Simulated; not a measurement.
# S2KCr, PBEsol: a self-consistent calculation at fixed positions

Program: an electronic-structure code (development build), plane waves with its own PAW datasets. The cell matches entry 1538538 of the Crystallography Open Database, at 0.998 times its volume per atom.

## Input

Lengths are in Å, energies in eV and positions fractional. Keys for the starting density, mixing and convergence are left out.

```yaml
crystal:
  lattice:
    - [3.615578, 0.0, 0.0]
    - [-1.807789, 3.131183, 0.0]
    - [0.0, -2.087452, 7.048609]
  atoms:
    - { symbol: S, position: [0.276, 0.552, 0.828] }
    - { symbol: S, position: [0.724, 0.448, 0.172] }
    - { symbol: K, position: [0.5, 0.0, 0.5] }
    - { symbol: Cr, position: [0.0, 0.0, 0.0] }
kpoints:
  mp_grid: { grid: [6, 6, 3], shift: [0.0, 0.5, 0.5] }
magnetization:
  spin_polarized: false
scf:
  occupations: { method: gaussian, width: 0.0565 }
  lower_state_search: "off"
hamiltonian:
  pseudopotentials: { kind: paw }
  xc: pbesol
basis:
  ecutwfc: 420
```

## Result

- Free energy: -6637.5614 eV per cell, -1659.3903 eV per atom (its zero depends on the PAW datasets)
- Energy extrapolated to zero smearing: -6637.5536 eV per cell
- Valence electrons: 35
- k-points at the start of the run: 33
- Spin: not polarised

Electrons near each atom are the smooth valence density's integral over a sphere (radii in Å: S 1.32, K 1.40, Cr 1.40). The spheres may overlap, only waves up to 11 Å⁻¹ are summed, and the values aren't ionic charges.

| Atom | Electrons |
|---|---|
| S 1 | 5.38 |
| S 2 | 5.38 |
| K 3 | 7.89 |
| Cr 4 | 13.45 |

Long-wave Fourier components of the smooth valence density, as its integral over the cell times exp(-iG·r), in electrons:

| h k l | d, Å | Re | Im |
|---|---|---|---|
| 0 0 1 | 7.049 | 9.94 | 0.00 |
| 0 0 2 | 3.524 | 12.1 | 0.00 |
| 0 1 -1 | 3.097 | 3.47 | 0.00 |
| 1 0 0 | 3.097 | 3.46 | 0.00 |
| 1 -1 0 | 3.097 | 3.46 | 0.00 |
| 0 1 0 | 3.002 | 9.40 | 0.00 |
| 1 0 -1 | 3.002 | 9.39 | 0.00 |
| 1 -1 1 | 3.002 | 9.39 | 0.00 |
| 0 1 -2 | 2.694 | 16.6 | 0.00 |
| 1 0 1 | 2.694 | 16.6 | 0.00 |
| 1 -1 -1 | 2.694 | 16.6 | 0.00 |
| 0 1 1 | 2.517 | 1.42 | 0.00 |
| 1 0 -2 | 2.517 | 1.41 | 0.00 |
| 1 -1 2 | 2.517 | 1.41 | 0.00 |

This state isn't known to be the ground state.
